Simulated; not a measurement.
# Ba2Ni2F8, r2SCAN: a self-consistent calculation at fixed positions

Program: an electronic-structure code (development build), plane waves with its own PAW datasets. The cell is strained, with displaced atoms. It was generated, and needn't be a real material.

## Input

Lengths are in Å, energies in eV and positions fractional. Keys for the starting density, mixing and convergence are left out.

```yaml
crystal:
  lattice:
    - [4.227256, -5.0e-05, -0.034281]
    - [2.113715, -7.38715, 0.042132]
    - [0.047871, 0.047508, -5.907327]
  atoms:
    - { symbol: Ba, position: [0.141121, 0.705177, 0.236835] }
    - { symbol: Ba, position: [0.845976, 0.295334, 0.727622] }
    - { symbol: Ni, position: [0.404275, 0.20329, 0.336806] }
    - { symbol: Ni, position: [0.662379, 0.814675, 0.783905] }
    - { symbol: F, position: [0.295051, 0.424341, 0.484716] }
    - { symbol: F, position: [0.714319, 0.603051, 0.964578] }
    - { symbol: F, position: [0.352993, 0.346393, 0.010325] }
    - { symbol: F, position: [0.619916, 0.693727, 0.493492] }
    - { symbol: F, position: [0.450828, 0.974191, 0.046157] }
    - { symbol: F, position: [0.446096, 0.045692, 0.596691] }
    - { symbol: F, position: [0.889981, 0.149872, 0.236539] }
    - { symbol: F, position: [0.069574, 0.865704, 0.761167] }
kpoints:
  mp_grid: { grid: [5, 3, 3], shift: [0.5, 0.5, 0.5] }
magnetization:
  spin_polarized: false
scf:
  occupations: { method: fermi_dirac }
  lower_state_search: "off"
hamiltonian:
  pseudopotentials: { kind: paw }
  xc: r2scan
basis:
  ecutwfc: 500
```

## Result

- Free energy: -30107.6270 eV per cell, -2508.9689 eV per atom (its zero depends on the PAW datasets)
- Energy extrapolated to zero smearing: -30107.4837 eV per cell
- Valence electrons: 112
- k-points at the start of the run: 23
- Spin: not polarised

Electrons near each atom are the smooth valence density's integral over a sphere (radii in Å: Ba 1.40, Ni 1.38, F 0.96). The spheres may overlap, only waves up to 11 Å⁻¹ are summed, and the values aren't ionic charges.

| Atom | Electrons |
|---|---|
| Ba 1 | 7.33 |
| Ba 2 | 7.32 |
| Ni 3 | 17.55 |
| Ni 4 | 17.77 |
| F 5 | 6.77 |
| F 6 | 6.75 |
| F 7 | 6.70 |
| F 8 | 6.74 |
| F 9 | 6.67 |
| F 10 | 6.72 |
| F 11 | 6.67 |
| F 12 | 6.71 |

Long-wave Fourier components of the smooth valence density, as its integral over the cell times exp(-iG·r), in electrons:

| h k l | d, Å | Re | Im |
|---|---|---|---|
| 0 1 0 | 7.386 | 11.2 | -0.16 |
| 0 0 1 | 5.906 | -3.52 | 3.93 |
| 0 1 -1 | 4.649 | 25.1 | 5.74 |
| 0 1 1 | 4.577 | -25.2 | 13.8 |
| 1 1 0 | 4.064 | -28.4 | 5.91 |
| 1 0 0 | 4.064 | -26.7 | 1.29 |
| 0 2 0 | 3.693 | -23.5 | 2.25 |
| 1 0 1 | 3.379 | -14.9 | 10.4 |
| 1 1 1 | 3.366 | 16.1 | -12.8 |
| 1 1 -1 | 3.331 | -11.1 | -0.14 |
| 1 0 -1 | 3.317 | 25.4 | 6.41 |
| 1 2 0 | 3.208 | 7.95 | -6.37 |
| 1 -1 0 | 3.207 | 15.1 | -3.36 |
| 0 2 -1 | 3.154 | 32.9 | 5.75 |

This state isn't known to be the ground state.
